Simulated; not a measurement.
# Zn2Li2, a composed functional: a self-consistent calculation at fixed positions

Program: an electronic-structure code (development build), plane waves with its own PAW datasets. The cell is strained, with displaced atoms. It was generated, and needn't be a real material.

## Input

Lengths are in Å, energies in eV and positions fractional. Keys for the starting density, mixing and convergence are left out.

```yaml
crystal:
  lattice:
    - [-0.038003, 3.053978, 3.054797]
    - [3.177998, -0.091905, 3.108699]
    - [3.17035, 3.100232, -0.084256]
  atoms:
    - { symbol: Zn, position: [0.465258, 0.468771, 0.535871] }
    - { symbol: Zn, position: [0.797248, 0.775806, 0.76448] }
    - { symbol: Li, position: [0.984573, 0.995797, 0.966932] }
    - { symbol: Li, position: [0.260894, 0.251428, 0.237959] }
kpoints:
  mp_grid: { grid: [3, 3, 3], shift: [0, 0, 0] }
magnetization:
  spin_polarized: false
scf:
  occupations: { method: fermi_dirac }
hamiltonian:
  pseudopotentials: { kind: paw }
  xc:
    exchange: hjs_pbesol
    correlation: pbesol
    exx: { coeff: 0.259, omega: 0.182 }
basis:
  ecutwfc: 420
```

## Result

The hybrid ran on the mesh above. Its free energy and density were then corrected to a 5×5×5 mesh, by adding the change that a PBEsol run showed between the two meshes.

- Free energy: -6991.6875 eV per cell, -1747.9219 eV per atom (its zero depends on the PAW datasets)
- Valence electrons: 30
- k-points at the start of the run: 14
- Spin: not polarised

Electrons near each atom are the smooth valence density's integral over a sphere (radii in Å: Zn 1.40, Li 1.40). The spheres may overlap, only waves up to 11 Å⁻¹ are summed, and the values aren't ionic charges.

| Atom | Electrons |
|---|---|
| Zn 1 | 11.23 |
| Zn 2 | 11.26 |
| Li 3 | 2.86 |
| Li 4 | 2.74 |

Long-wave Fourier components of the smooth valence density, as its integral over the cell times exp(-iG·r), in electrons:

| h k l | d, Å | Re | Im |
|---|---|---|---|
| 0 1 0 | 3.692 | -5.60 | 5.39 |
| 0 0 1 | 3.681 | -6.07 | 9.78 |
| 1 0 0 | 3.607 | -4.41 | 4.99 |
| 1 1 1 | 3.549 | -12.0 | -6.86 |
| 0 1 1 | 3.193 | 0.23 | 2.27 |
| 1 1 0 | 3.122 | 0.16 | 7.72 |
| 1 0 1 | 3.120 | 0.56 | 3.78 |
| 0 1 -1 | 2.257 | 16.5 | 1.95 |
| 1 -1 0 | 2.248 | 17.0 | -0.76 |
| 1 0 -1 | 2.243 | 16.2 | 1.17 |
| 1 2 1 | 2.221 | 14.6 | -1.40 |
| 1 1 2 | 2.215 | 15.3 | -3.50 |
| 2 1 1 | 2.159 | 13.6 | -1.87 |
| 0 2 1 | 1.928 | -7.28 | -4.85 |

This state isn't known to be the ground state.
